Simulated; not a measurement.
# Na2N2O4, r2SCAN: a self-consistent calculation at fixed positions

Program: an electronic-structure code (development build), plane waves with its own PAW datasets. The cell is a slab in vacuum. It was generated, and needn't be a real material.

## Input

Lengths are in Å, energies in eV and positions fractional. Keys for the starting density, mixing and convergence are left out.

```yaml
crystal:
  lattice:
    - [3.466989, 0.0, 0.0]
    - [-1.686769, 3.778235, 0.0]
    - [0.0, 0.0, 23.66528294]
  atoms:
    - { symbol: Na, position: [0.157452, 0.599334, 0.48669107] }
    - { symbol: Na, position: [0.684713, 0.669368, 0.64082407] }
    - { symbol: "N", position: [0.876804, 0.126761, 0.41131955] }
    - { symbol: "N", position: [0.45675, 0.183024, 0.57537405] }
    - { symbol: O, position: [0.752481, 0.847011, 0.42324505] }
    - { symbol: O, position: [0.268037, 0.867409, 0.58821145] }
    - { symbol: O, position: [0.902192, 0.171002, 0.35917593] }
    - { symbol: O, position: [0.464876, 0.226503, 0.51442376] }
kpoints:
  mp_grid: { grid: [6, 5, 1], shift: [0.0, 0.0, 0.0] }
magnetization:
  spin_polarized: false
scf:
  occupations: { method: cold, width: 0.0331 }
  lower_state_search: "off"
hamiltonian:
  pseudopotentials: { kind: paw }
  xc: r2scan
efield:
  axis: 3
  dipole_correction: true
basis:
  ecutwfc: 500
```

## Result

- Free energy: -6013.2804 eV per cell, -751.6600 eV per atom (its zero depends on the PAW datasets)
- Energy extrapolated to zero smearing: -6013.2813 eV per cell
- Valence electrons: 52
- k-points at the start of the run: 16
- Spin: not polarised

Electrons near each atom are the smooth valence density's integral over a sphere (radii in Å: Na 1.40, N 1.02, O 0.95). The spheres may overlap, only waves up to 11 Å⁻¹ are summed, and the values aren't ionic charges.

| Atom | Electrons |
|---|---|
| Na 1 | 8.37 |
| Na 2 | 8.33 |
| N 3 | 6.71 |
| N 4 | 5.57 |
| O 5 | 6.38 |
| O 6 | 6.04 |
| O 7 | 5.89 |
| O 8 | 5.67 |

Long-wave Fourier components of the smooth valence density, as its integral over the cell times exp(-iG·r), in electrons:

| h k l | d, Å | Re | Im |
|---|---|---|---|
| 0 0 1 | 23.665 | -43.2 | 2.01 |
| 0 0 2 | 11.833 | 22.4 | -2.34 |
| 0 0 3 | 7.888 | -1.68 | 0.81 |
| 0 0 4 | 5.916 | -8.95 | 1.48 |
| 0 0 5 | 4.733 | 7.44 | -3.19 |
| 0 0 6 | 3.944 | 0.66 | 3.39 |
| 0 1 0 | 3.778 | 3.54 | 3.06 |
| 0 1 1 | 3.731 | -9.91 | -6.19 |
| 0 1 -1 | 3.731 | 4.65 | 1.97 |
| 0 1 2 | 3.599 | 8.29 | 4.69 |
| 0 1 -2 | 3.599 | -8.22 | -5.01 |
| 0 1 3 | 3.408 | 2.26 | 0.82 |
| 0 1 -3 | 3.408 | 5.27 | 3.92 |
| 0 0 7 | 3.381 | -7.45 | -2.04 |

This state isn't known to be the ground state.
